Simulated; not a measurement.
# Rb2I6Pt, r2SCAN: a self-consistent calculation at fixed positions

Program: an electronic-structure code (development build), plane waves with its own PAW datasets. The cell is disordered. It was generated, and needn't be a real material.

## Input

Lengths are in Å, energies in eV and positions fractional. Keys for the starting density, mixing and convergence are left out.

```yaml
crystal:
  lattice:
    - [6.871347, 0.333483, -0.162899]
    - [-0.663598, 8.42899, -0.385477]
    - [-0.464733, 0.866717, 6.846246]
  atoms:
    - { symbol: Rb, position: [0.995065, 0.137374, 0.387752] }
    - { symbol: Rb, position: [0.359909, 0.556259, 0.466255] }
    - { symbol: I, position: [0.556818, 0.31856, 0.08814] }
    - { symbol: I, position: [0.735358, 0.048055, 0.85058] }
    - { symbol: I, position: [0.876894, 0.716878, 0.598919] }
    - { symbol: I, position: [0.111091, 0.31576, 0.878173] }
    - { symbol: I, position: [0.425429, 0.957591, 0.183964] }
    - { symbol: I, position: [0.57339, 0.685699, 0.943003] }
    - { symbol: Pt, position: [0.009551, 0.777649, 0.095153] }
kpoints:
  mp_grid: { grid: [3, 2, 3], shift: [0.5, 0.5, 0.0] }
magnetization:
  spin_polarized: false
scf:
  occupations: { method: methfessel_paxton, width: 0.0345 }
  lower_state_search: "off"
hamiltonian:
  pseudopotentials: { kind: paw }
  xc: r2scan
basis:
  ecutwfc: 500
```

## Result

- Free energy: -64261.6429 eV per cell, -7140.1825 eV per atom (its zero depends on the PAW datasets)
- Energy extrapolated to zero smearing: -64261.6427 eV per cell
- Valence electrons: 138
- k-points at the start of the run: 9
- Spin: not polarised

Electrons near each atom are the smooth valence density's integral over a sphere (radii in Å: Rb 1.40, I 1.40, Pt 1.40). The spheres may overlap, only waves up to 11 Å⁻¹ are summed, and the values aren't ionic charges.

| Atom | Electrons |
|---|---|
| Rb 1 | 7.44 |
| Rb 2 | 7.44 |
| I 3 | 15.03 |
| I 4 | 15.00 |
| I 5 | 15.01 |
| I 6 | 15.04 |
| I 7 | 15.01 |
| I 8 | 14.96 |
| Pt 9 | 16.54 |

Long-wave Fourier components of the smooth valence density, as the integral over the cell of the density times exp(-iG·r), in electrons:

| h k l | d, Å | Re | Im |
|---|---|---|---|
| 0 1 0 | 8.431 | 8.54 | 14.0 |
| 0 0 1 | 6.868 | 41.3 | -0.38 |
| 1 0 0 | 6.855 | -1.12 | 14.7 |
| 0 1 1 | 5.555 | 8.74 | -15.9 |
| 1 -1 0 | 5.377 | 12.2 | 3.20 |
| 1 1 0 | 5.263 | -9.04 | 14.9 |
| 0 1 -1 | 5.121 | 4.20 | 2.42 |
| 1 0 -1 | 5.065 | 0.01 | -9.28 |
| 1 0 1 | 4.664 | -33.3 | 18.6 |
| 1 -1 -1 | 4.498 | 23.6 | -13.2 |
| 0 2 0 | 4.216 | -25.3 | -0.79 |
| 1 1 -1 | 4.201 | 3.50 | 15.0 |
| 1 1 1 | 4.154 | -3.46 | -12.4 |
| 1 -1 1 | 4.011 | -30.8 | 13.2 |

This state isn't known to be the ground state.
